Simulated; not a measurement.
# Cl8Sn4, PBEsol: a self-consistent calculation at fixed positions

Program: an electronic-structure code (development build), plane waves with its own PAW datasets. The cell is a slab in vacuum. It was generated, and needn't be a real material.

## Input

Lengths are in Å, energies in eV and positions fractional. Keys for the starting density, mixing and convergence are left out.

```yaml
crystal:
  lattice:
    - [9.519946, 0.0, 0.0]
    - [0.014554, -8.038706, 0.0]
    - [0.0, 0.0, 16.414658]
  atoms:
    - { symbol: Cl, position: [0.847492, 0.029699, 0.209005] }
    - { symbol: Cl, position: [0.15113, 0.986872, 0.071501] }
    - { symbol: Cl, position: [0.650924, 0.521011, 0.209878] }
    - { symbol: Cl, position: [0.33859, 0.48563, 0.074069] }
    - { symbol: Cl, position: [0.073668, 0.650369, 0.209961] }
    - { symbol: Cl, position: [0.925004, 0.35915, 0.073355] }
    - { symbol: Cl, position: [0.425979, 0.140092, 0.210977] }
    - { symbol: Cl, position: [0.578194, 0.85853, 0.068141] }
    - { symbol: Sn, position: [0.071605, 0.239666, 0.201384] }
    - { symbol: Sn, position: [0.925861, 0.767239, 0.069587] }
    - { symbol: Sn, position: [0.423283, 0.732319, 0.205399] }
    - { symbol: Sn, position: [0.5738, 0.270649, 0.071508] }
kpoints:
  mp_grid: { grid: [2, 3, 1], shift: [0.5, 0.0, 0.0] }
magnetization:
  spin_polarized: false
scf:
  occupations: { method: fermi_dirac, width: 0.082 }
  lower_state_search: "off"
hamiltonian:
  pseudopotentials: { kind: paw }
  xc: pbesol
basis:
  ecutwfc: 420
```

## Result

- Free energy: -32293.4992 eV per cell, -2691.1249 eV per atom (its zero depends on the PAW datasets)
- Energy extrapolated to zero smearing: -32293.4992 eV per cell
- Valence electrons: 112
- k-points at the start of the run: 3
- Spin: not polarised

Electrons near each atom are the smooth valence density's integral over a sphere (radii in Å: Cl 1.28, Sn 1.40). The spheres may overlap, only waves up to 11 Å⁻¹ are summed, and the values aren't ionic charges.

| Atom | Electrons |
|---|---|
| Cl 1 | 6.10 |
| Cl 2 | 6.10 |
| Cl 3 | 6.10 |
| Cl 4 | 6.09 |
| Cl 5 | 6.09 |
| Cl 6 | 6.12 |
| Cl 7 | 6.09 |
| Cl 8 | 6.09 |
| Sn 9 | 11.84 |
| Sn 10 | 11.79 |
| Sn 11 | 11.80 |
| Sn 12 | 11.78 |

Long-wave Fourier components of the smooth valence density, as its integral over the cell times exp(-iG·r), in electrons:

| h k l | d, Å | Re | Im |
|---|---|---|---|
| 0 0 1 | 16.415 | 64.0 | -76.4 |
| 1 0 0 | 9.520 | 0.55 | -0.06 |
| 1 0 1 | 8.235 | -2.73 | 3.52 |
| 1 0 -1 | 8.235 | 4.15 | 3.96 |
| 0 0 2 | 8.207 | -11.8 | -66.2 |
| 0 1 0 | 8.039 | -0.54 | -0.15 |
| 0 1 1 | 7.220 | -0.55 | 0.46 |
| 0 1 -1 | 7.220 | 0.18 | -0.76 |
| 1 0 2 | 6.216 | 1.36 | 8.01 |
| 1 0 -2 | 6.216 | -0.46 | 9.79 |
| 1 1 0 | 6.147 | 4.99 | -0.07 |
| 1 -1 0 | 6.136 | 4.04 | 0.66 |
| 1 1 1 | 5.757 | -4.05 | 3.64 |
| 1 1 -1 | 5.757 | 9.16 | 11.2 |

This state isn't known to be the ground state.
